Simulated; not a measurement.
# Cd2Cr4S8, PBE: a self-consistent calculation at fixed positions

Program: an electronic-structure code (development build), plane waves with its own PAW datasets. The cell is a known structure type with other elements put in, then strained and with its atoms displaced. It was generated, and needn't be a real material.

## Input

Lengths are in Å, energies in eV and positions fractional. Keys for the starting density, mixing and convergence are left out.

```yaml
crystal:
  lattice:
    - [-0.018761, 5.069624, 5.040829]
    - [5.029341, -0.002055, 5.024123]
    - [5.018511, 5.042089, 0.008775]
  atoms:
    - { symbol: Cd, position: [0.124602, 0.110095, 0.131616] }
    - { symbol: Cd, position: [0.837536, 0.892402, 0.882374] }
    - { symbol: Cr, position: [0.504941, 0.505853, 0.472492] }
    - { symbol: Cr, position: [0.014188, 0.488564, 0.521484] }
    - { symbol: Cr, position: [0.473023, 0.52833, 0.994062] }
    - { symbol: Cr, position: [0.512708, 0.006803, 0.496824] }
    - { symbol: S, position: [0.263274, 0.258918, 0.260588] }
    - { symbol: S, position: [0.26701, 0.71771, 0.76464] }
    - { symbol: S, position: [0.277564, 0.263937, 0.698537] }
    - { symbol: S, position: [0.715096, 0.312104, 0.740002] }
    - { symbol: S, position: [0.697381, 0.247741, 0.271623] }
    - { symbol: S, position: [0.718124, 0.739134, 0.741861] }
    - { symbol: S, position: [0.273022, 0.696913, 0.245046] }
    - { symbol: S, position: [0.746034, 0.71861, 0.300975] }
kpoints:
  mp_grid: { grid: [3, 3, 3], shift: [0.5, 0.0, 0.0] }
magnetization:
  spin_polarized: false
scf:
  occupations: { method: fermi_dirac }
  lower_state_search: "off"
hamiltonian:
  pseudopotentials: { kind: paw }
  xc: pbe
basis:
  ecutwfc: 420
```

## Result

- Free energy: -37240.7972 eV per cell, -2660.0569 eV per atom (its zero depends on the PAW datasets)
- Energy extrapolated to zero smearing: -37240.4230 eV per cell
- Valence electrons: 144
- k-points at the start of the run: 14
- Spin: not polarised

Electrons near each atom are the smooth valence density's integral over a sphere (radii in Å: Cd 1.40, Cr 1.40, S 1.32). The spheres may overlap, only waves up to 11 Å⁻¹ are summed, and the values aren't ionic charges.

| Atom | Electrons |
|---|---|
| Cd 1 | 18.90 |
| Cd 2 | 18.91 |
| Cr 3 | 13.56 |
| Cr 4 | 13.51 |
| Cr 5 | 13.89 |
| Cr 6 | 13.66 |
| S 7 | 5.41 |
| S 8 | 5.40 |
| S 9 | 5.54 |
| S 10 | 5.44 |
| S 11 | 5.54 |
| S 12 | 5.55 |
| S 13 | 5.65 |
| S 14 | 5.44 |

Long-wave Fourier components of the smooth valence density, as its integral over the cell times exp(-iG·r), in electrons:

| h k l | d, Å | Re | Im |
|---|---|---|---|
| 1 0 0 | 5.843 | -8.91 | 0.48 |
| 0 1 0 | 5.817 | -3.37 | 0.92 |
| 1 1 1 | 5.814 | 5.14 | -5.36 |
| 0 0 1 | 5.801 | -3.34 | -1.31 |
| 1 0 1 | 5.057 | -3.47 | -0.99 |
| 0 1 1 | 5.033 | 2.94 | 3.35 |
| 1 1 0 | 5.028 | -0.41 | 2.33 |
| 1 -1 0 | 3.578 | 29.5 | 8.43 |
| 2 1 1 | 3.575 | -29.9 | -5.25 |
| 1 0 -1 | 3.560 | 29.7 | -0.85 |
| 1 1 2 | 3.557 | -30.3 | 6.23 |
| 0 1 -1 | 3.557 | 30.2 | 5.68 |
| 1 2 1 | 3.554 | -30.5 | -1.32 |
| 2 0 1 | 3.056 | -39.4 | 2.38 |

This state isn't known to be the ground state.
